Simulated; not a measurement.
# Ho2Pt4Si4, a composed functional: a self-consistent calculation at fixed positions

Program: an electronic-structure code (development build), plane waves with its own PAW datasets. The cell is a known structure type with other elements put in, at an estimated volume. It was generated, and needn't be a real material.

## Input

Lengths are in Å, energies in eV and positions fractional. Keys for the starting density, mixing and convergence are left out.

```yaml
crystal:
  lattice:
    - [4.213678, 0.0, 0.0]
    - [0.0, 4.213678, 0.0]
    - [0.0, 0.0, 9.728644]
  atoms:
    - { symbol: Ho, position: [0.0, 0.5, 0.2515] }
    - { symbol: Ho, position: [0.5, 0.0, 0.7485] }
    - { symbol: Pt, position: [0.0, 0.0, 0.0] }
    - { symbol: Pt, position: [0.5, 0.5, 0.0] }
    - { symbol: Pt, position: [0.0, 0.5, 0.6221] }
    - { symbol: Pt, position: [0.5, 0.0, 0.3779] }
    - { symbol: Si, position: [0.0, 0.5, 0.8665] }
    - { symbol: Si, position: [0.5, 0.0, 0.1335] }
    - { symbol: Si, position: [0.0, 0.0, 0.5] }
    - { symbol: Si, position: [0.5, 0.5, 0.5] }
kpoints:
  mp_grid: { grid: [4, 4, 2], shift: [0.5, 0.5, 0.5] }
magnetization:
  spin_polarized: false
scf:
  occupations: { method: fermi_dirac }
  lower_state_search: "off"
hamiltonian:
  pseudopotentials: { kind: paw }
  xc:
    exchange: { pbe: { weight: 1.0, kappa: 0.477, mu: 0.2321 } }
    correlation: { pbe: { weight: 1.0, beta: 0.0724 } }
basis:
  ecutwfc: 420
```

## Result

- Free energy: -75251.8478 eV per cell, -7525.1848 eV per atom (its zero depends on the PAW datasets)
- Energy extrapolated to zero smearing: -75251.1173 eV per cell
- Valence electrons: 130
- k-points at the start of the run: 3
- Spin: not polarised

Electrons near each atom are the smooth valence density's integral over a sphere (radii in Å: Ho 1.40, Pt 1.40, Si 1.40). The spheres may overlap, only waves up to 11 Å⁻¹ are summed, and the values aren't ionic charges.

| Atom | Electrons |
|---|---|
| Ho 1 | 18.94 |
| Ho 2 | 18.94 |
| Pt 3 | 17.18 |
| Pt 4 | 17.18 |
| Pt 5 | 17.40 |
| Pt 6 | 17.40 |
| Si 7 | 3.82 |
| Si 8 | 3.82 |
| Si 9 | 3.80 |
| Si 10 | 3.80 |

Long-wave Fourier components of the smooth valence density, as its integral over the cell times exp(-iG·r), in electrons:

| h k l | d, Å | Re | Im |
|---|---|---|---|
| 0 0 1 | 9.729 | 6.86 | 0.00 |
| 0 0 2 | 4.864 | 0.17 | 0.00 |
| 0 1 1 | 3.867 | 0.00 | 10.4 |
| 0 1 -1 | 3.867 | 0.00 | -10.4 |
| 1 0 1 | 3.867 | 0.00 | -10.4 |
| 1 0 -1 | 3.867 | 0.00 | 10.4 |
| 0 0 3 | 3.243 | 34.8 | 0.00 |
| 0 1 2 | 3.185 | 0.00 | 19.9 |
| 0 1 -2 | 3.185 | 0.00 | -19.9 |
| 1 0 2 | 3.185 | 0.00 | -19.9 |
| 1 0 -2 | 3.185 | 0.00 | 19.9 |
| 1 1 0 | 2.979 | -26.9 | 0.00 |
| 1 -1 0 | 2.979 | -26.9 | 0.00 |
| 1 1 1 | 2.849 | 32.7 | 0.00 |

This state isn't known to be the ground state.
